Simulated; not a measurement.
# Zn2GaSeCl4, r2SCAN with spin-orbit coupling: a self-consistent calculation at fixed positions

Program: an electronic-structure code (development build), plane waves with its own PAW datasets. The cell is a known structure type with other elements put in, then strained and with its atoms displaced. It was generated, and needn't be a real material.

## Input

Lengths are in Å, energies in eV and positions fractional. Keys for the starting density, mixing and convergence are left out.

```yaml
crystal:
  lattice:
    - [-0.004425, 5.768635, -0.003006]
    - [5.742958, -0.004425, -0.001095]
    - [2.870347, 2.885072, -5.68095]
  atoms:
    - { symbol: Zn, position: [0.753557, 0.234267, 0.518584] }
    - { symbol: Zn, position: [0.266202, 0.746457, 0.539096] }
    - { symbol: Ga, position: [0.024278, 0.998754, 0.999104] }
    - { symbol: Se, position: [0.530675, 0.552826, 0.976823] }
    - { symbol: Cl, position: [0.620324, 0.671587, 0.270168] }
    - { symbol: Cl, position: [0.412483, 0.866482, 0.744548] }
    - { symbol: Cl, position: [0.183672, 0.163086, 0.219556] }
    - { symbol: Cl, position: [0.865129, 0.388592, 0.747234] }
kpoints:
  mp_grid: { grid: [4, 4, 3], shift: [0.5, 0.0, 0.5] }
magnetization:
  noncollinear: true
  spin_orbit: true
scf:
  occupations: { method: fermi_dirac }
hamiltonian:
  pseudopotentials: { kind: paw_fr }
  xc: r2scan
basis:
  ecutwfc: 500
```

## Result

- Free energy: -20239.7979 eV per cell, -2529.9747 eV per atom (its zero depends on the PAW datasets)
- Energy extrapolated to zero smearing: -20239.7353 eV per cell
- Valence electrons: 81
- k-points at the start of the run: 24
- Spin: spinor wavefunctions, with every site's spin moment under 0.01 μB

Electrons near each atom are the smooth valence density's integral over a sphere (radii in Å: Zn 1.40, Ga 1.40, Se 1.40, Cl 1.28). The spheres may overlap, only waves up to 11 Å⁻¹ are summed, and the values aren't ionic charges.

| Atom | Electrons |
|---|---|
| Zn 1 | 11.00 |
| Zn 2 | 11.13 |
| Ga 3 | 11.81 |
| Se 4 | 15.17 |
| Cl 5 | 6.29 |
| Cl 6 | 6.41 |
| Cl 7 | 6.23 |
| Cl 8 | 6.28 |

Long-wave Fourier components of the smooth valence density, as its integral over the cell times exp(-iG·r), in electrons:

| h k l | d, Å | Re | Im |
|---|---|---|---|
| 0 0 1 | 5.679 | 4.75 | 5.98 |
| 1 0 1 | 5.145 | -2.20 | -2.12 |
| 1 0 0 | 5.141 | -6.10 | 1.02 |
| 0 1 1 | 5.126 | -3.98 | 0.64 |
| 0 1 0 | 5.124 | -1.39 | 5.31 |
| 1 -1 0 | 4.073 | 4.05 | 4.03 |
| 1 1 1 | 4.067 | 4.11 | 0.32 |
| 1 -1 1 | 3.311 | 38.0 | -18.9 |
| 1 -1 -1 | 3.309 | 38.7 | 14.2 |
| 1 1 2 | 3.308 | 39.9 | 5.05 |
| 1 1 0 | 3.305 | 32.8 | -22.0 |
| 1 0 2 | 3.167 | -4.81 | -2.50 |
| 1 0 -1 | 3.164 | 0.61 | 0.60 |
| 0 1 2 | 3.161 | -0.80 | -2.00 |

This state isn't known to be the ground state.
